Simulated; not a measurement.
# Si4N4, HSE06: a self-consistent calculation at fixed positions

Program: an electronic-structure code (development build), plane waves with its own PAW datasets. The cell is a known structure type with other elements put in, then strained and with its atoms displaced. It was generated, and needn't be a real material.

## Input

Lengths are in Å, energies in eV and positions fractional. Keys for the starting density, mixing and convergence are left out.

```yaml
crystal:
  lattice:
    - [6.382609, 0.002014, 0.00444]
    - [0.000991, 3.199709, 0.018638]
    - [0.003226, 0.027527, 4.690909]
  atoms:
    - { symbol: Si, position: [0.038513, 0.257938, 0.641796] }
    - { symbol: Si, position: [0.463337, 0.710176, 0.137618] }
    - { symbol: Si, position: [0.543685, 0.249675, 0.861598] }
    - { symbol: Si, position: [0.972096, 0.765376, 0.375728] }
    - { symbol: "N", position: [0.174143, 0.259947, 0.115675] }
    - { symbol: "N", position: [0.322427, 0.795726, 0.639446] }
    - { symbol: "N", position: [0.671808, 0.246245, 0.36899] }
    - { symbol: "N", position: [0.813283, 0.777909, 0.879668] }
kpoints:
  mp_grid: { grid: [2, 4, 3], shift: [0, 0, 0] }
magnetization:
  spin_polarized: false
scf:
  occupations: { method: gaussian, width: 0.1962 }
hamiltonian:
  pseudopotentials: { kind: paw }
  xc: hse06
basis:
  ecutwfc: 420
```

## Result

The hybrid ran on the mesh above. Its free energy and density were then corrected to a 3×6×4 mesh, by adding the change that a PBE run showed between the two meshes.

- Free energy: -4063.9085 eV per cell, -507.9886 eV per atom (its zero depends on the PAW datasets)
- Valence electrons: 36
- k-points at the start of the run: 14
- Spin: not polarised

Electrons near each atom are the smooth valence density's integral over a sphere (radii in Å: Si 1.40, N 1.02). The spheres may overlap, only waves up to 11 Å⁻¹ are summed, and the values aren't ionic charges.

| Atom | Electrons |
|---|---|
| Si 1 | 3.58 |
| Si 2 | 3.50 |
| Si 3 | 3.53 |
| Si 4 | 3.53 |
| N 5 | 4.49 |
| N 6 | 4.50 |
| N 7 | 4.49 |
| N 8 | 4.50 |

Long-wave Fourier components of the smooth valence density, as its integral over the cell times exp(-iG·r), in electrons:

| h k l | d, Å | Re | Im |
|---|---|---|---|
| 1 0 0 | 6.383 | -0.23 | 0.01 |
| 0 0 1 | 4.691 | 0.53 | 0.41 |
| 1 0 1 | 3.782 | 0.71 | 0.02 |
| 1 0 -1 | 3.777 | 0.05 | 0.03 |
| 0 1 0 | 3.200 | 1.21 | -0.25 |
| 2 0 0 | 3.191 | -4.27 | -0.75 |
| 1 1 0 | 2.861 | -0.15 | -0.05 |
| 1 -1 0 | 2.860 | 0.07 | 0.07 |
| 0 1 1 | 2.658 | -7.31 | 1.17 |
| 2 0 1 | 2.640 | -6.55 | -0.54 |
| 2 0 -1 | 2.637 | 5.31 | 0.39 |
| 0 1 -1 | 2.629 | 6.24 | -1.06 |
| 1 1 1 | 2.455 | -5.39 | 0.30 |
| 1 -1 -1 | 2.452 | 6.76 | 1.25 |

This state isn't known to be the ground state.
